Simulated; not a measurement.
# Sr2BrRb, PBEsol: a self-consistent calculation at fixed positions

Program: an electronic-structure code (development build), plane waves with its own PAW datasets. The cell is a known structure type with other elements put in, at an estimated volume. It was generated, and needn't be a real material.

## Input

Lengths are in Å, energies in eV and positions fractional. Keys for the starting density, mixing and convergence are left out.

```yaml
crystal:
  lattice:
    - [2.27387, 3.938455, 0.0]
    - [-2.27387, 3.938455, 0.0]
    - [-2.27387, 1.312815, 8.173691]
  atoms:
    - { symbol: Sr, position: [0.2345, 0.531, 0.7035] }
    - { symbol: Sr, position: [0.7655, 0.469, 0.2965] }
    - { symbol: Br, position: [0.5, 0.0, 0.5] }
    - { symbol: Rb, position: [0.0, 0.0, 0.0] }
kpoints:
  mp_grid: { grid: [5, 5, 3], shift: [0.0, 0.5, 0.0] }
magnetization:
  spin_polarized: false
scf:
  occupations: { method: gaussian, width: 0.2781 }
  lower_state_search: "off"
hamiltonian:
  pseudopotentials: { kind: paw }
  xc: pbesol
basis:
  ecutwfc: 420
```

## Result

- Free energy: -12939.1198 eV per cell, -3234.7799 eV per atom (its zero depends on the PAW datasets)
- Energy extrapolated to zero smearing: -12939.0491 eV per cell
- Valence electrons: 36
- k-points at the start of the run: 24
- Spin: not polarised

Electrons near each atom are the smooth valence density's integral over a sphere (radii in Å: Sr 1.40, Br 1.40, Rb 1.40). The spheres may overlap, only waves up to 11 Å⁻¹ are summed, and the values aren't ionic charges.

| Atom | Electrons |
|---|---|
| Sr 1 | 8.06 |
| Sr 2 | 8.06 |
| Br 3 | 6.12 |
| Rb 4 | 7.51 |

Long-wave Fourier components of the smooth valence density, as its integral over the cell times exp(-iG·r), in electrons:

| h k l | d, Å | Re | Im |
|---|---|---|---|
| 0 0 1 | 8.174 | -3.33 | 0.00 |
| 0 0 2 | 4.087 | -0.43 | 0.00 |
| 0 1 1 | 3.889 | 2.46 | 0.00 |
| 1 1 0 | 3.889 | 2.46 | 0.00 |
| 1 0 0 | 3.889 | 2.46 | 0.00 |
| 0 1 0 | 3.750 | -2.07 | 0.00 |
| 1 1 1 | 3.750 | -2.07 | 0.00 |
| 1 0 -1 | 3.750 | -2.07 | 0.00 |
| 0 1 2 | 3.313 | 17.3 | 0.00 |
| 1 1 -1 | 3.313 | 17.3 | 0.00 |
| 1 0 1 | 3.313 | 17.3 | 0.00 |
| 0 1 -1 | 3.071 | 5.70 | 0.00 |
| 1 1 2 | 3.071 | 5.70 | 0.00 |
| 1 0 -2 | 3.071 | 5.70 | 0.00 |

This state isn't known to be the ground state.
